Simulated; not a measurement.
# Ca8C12Ru4H4, a composed functional: a self-consistent calculation at fixed positions

Program: an electronic-structure code (development build), plane waves with its own PAW datasets. The cell is a slab in vacuum. It was generated, and needn't be a real material.

## Input

Lengths are in Å, energies in eV and positions fractional. Keys for the starting density, mixing and convergence are left out.

```yaml
crystal:
  lattice:
    - [7.507412, 0.0, 0.0]
    - [-0.00817, -6.723189, 0.0]
    - [0.0, 0.0, 14.119538]
  atoms:
    - { symbol: Ca, position: [0.538105, 0.179295, 0.139266] }
    - { symbol: Ca, position: [0.311236, 0.168166, 0.368459] }
    - { symbol: Ca, position: [0.154491, 0.319561, 0.02608] }
    - { symbol: Ca, position: [0.923752, 0.304294, 0.256348] }
    - { symbol: Ca, position: [0.268436, 0.825331, 0.055763] }
    - { symbol: Ca, position: [0.032687, 0.811777, 0.284091] }
    - { symbol: Ca, position: [0.649035, 0.678059, 0.167509] }
    - { symbol: Ca, position: [0.40789, 0.665826, 0.403437] }
    - { symbol: C, position: [0.008102, 0.634797, 0.12843] }
    - { symbol: C, position: [0.776052, 0.623453, 0.358168] }
    - { symbol: C, position: [0.622417, 0.861756, 0.01377] }
    - { symbol: C, position: [0.390803, 0.858492, 0.242323] }
    - { symbol: C, position: [0.802523, 0.364379, 0.067503] }
    - { symbol: C, position: [0.565635, 0.348645, 0.295634] }
    - { symbol: C, position: [0.17845, 0.132281, 0.179048] }
    - { symbol: C, position: [0.95013, 0.126412, 0.411885] }
    - { symbol: C, position: [0.289495, 0.984357, 0.213174] }
    - { symbol: C, position: [0.051816, 0.982962, 0.440219] }
    - { symbol: C, position: [0.902133, 0.496843, 0.099306] }
    - { symbol: C, position: [0.671869, 0.491499, 0.327958] }
    - { symbol: Ru, position: [0.902775, 0.996878, 0.098831] }
    - { symbol: Ru, position: [0.668099, 0.990982, 0.328737] }
    - { symbol: Ru, position: [0.291658, 0.494379, 0.212718] }
    - { symbol: Ru, position: [0.053562, 0.48653, 0.438858] }
    - { symbol: H, position: [0.78491, 0.993279, 0.213013] }
    - { symbol: H, position: [0.556405, 0.97918, 0.445353] }
    - { symbol: H, position: [0.400205, 0.492973, 0.094925] }
    - { symbol: H, position: [0.170442, 0.49435, 0.326003] }
kpoints:
  mp_grid: { grid: [3, 3, 1], shift: [0.5, 0.5, 0.0] }
magnetization:
  spin_polarized: false
scf:
  occupations: { method: fermi_dirac, width: 0.0285 }
  lower_state_search: "off"
hamiltonian:
  pseudopotentials: { kind: paw }
  xc: { exchange: r2scan, correlation: pbe }
basis:
  ecutwfc: 500
```

## Result

- Free energy: -41204.9309 eV per cell, -1471.6047 eV per atom (its zero depends on the PAW datasets)
- Energy extrapolated to zero smearing: -41204.9066 eV per cell
- Valence electrons: 196
- k-points at the start of the run: 5
- Spin: not polarised

Electrons near each atom are the smooth valence density's integral over a sphere (radii in Å: Ca 1.40, C 1.06, Ru 1.40, H 0.66). The spheres may overlap, only waves up to 11 Å⁻¹ are summed, and the values aren't ionic charges.

| Atom | Electrons |
|---|---|
| Ca 1 | 8.60 |
| Ca 2 | 8.57 |
| Ca 3 | 8.49 |
| Ca 4 | 8.66 |
| Ca 5 | 8.51 |
| Ca 6 | 8.67 |
| Ca 7 | 8.63 |
| Ca 8 | 8.47 |
| C 9 | 4.24 |
| C 10 | 4.24 |
| C 11 | 3.18 |
| C 12 | 4.44 |
| C 13 | 4.27 |
| C 14 | 4.16 |
| C 15 | 4.07 |
| C 16 | 4.11 |
| C 17 | 4.94 |
| C 18 | 4.06 |
| C 19 | 4.99 |
| C 20 | 4.87 |
| Ru 21 | 14.84 |
| Ru 22 | 14.91 |
| Ru 23 | 15.04 |
| Ru 24 | 14.86 |
| H 25 | 0.72 |
| H 26 | 0.65 |
| H 27 | 0.67 |
| H 28 | 0.72 |

Long-wave Fourier components of the smooth valence density, as its integral over the cell times exp(-iG·r), in electrons:

| h k l | d, Å | Re | Im |
|---|---|---|---|
| 0 0 1 | 14.120 | 10.5 | -131 |
| 1 0 0 | 7.507 | 15.4 | -7.72 |
| 0 0 2 | 7.060 | -15.3 | -2.48 |
| 0 1 0 | 6.723 | 1.03 | -0.50 |
| 1 0 1 | 6.629 | -1.07 | -0.01 |
| 1 0 -1 | 6.629 | 1.54 | 4.48 |
| 0 1 1 | 6.070 | 10.1 | -2.08 |
| 0 1 -1 | 6.070 | 10.3 | 0.54 |
| 1 0 2 | 5.143 | 18.1 | -10.0 |
| 1 0 -2 | 5.143 | 17.6 | -1.57 |
| 1 -1 0 | 5.011 | -4.22 | 25.4 |
| 1 1 0 | 5.005 | -8.45 | 9.49 |
| 0 1 2 | 4.869 | -0.46 | -3.51 |
| 0 1 -2 | 4.869 | -0.59 | 3.19 |

This state isn't known to be the ground state.
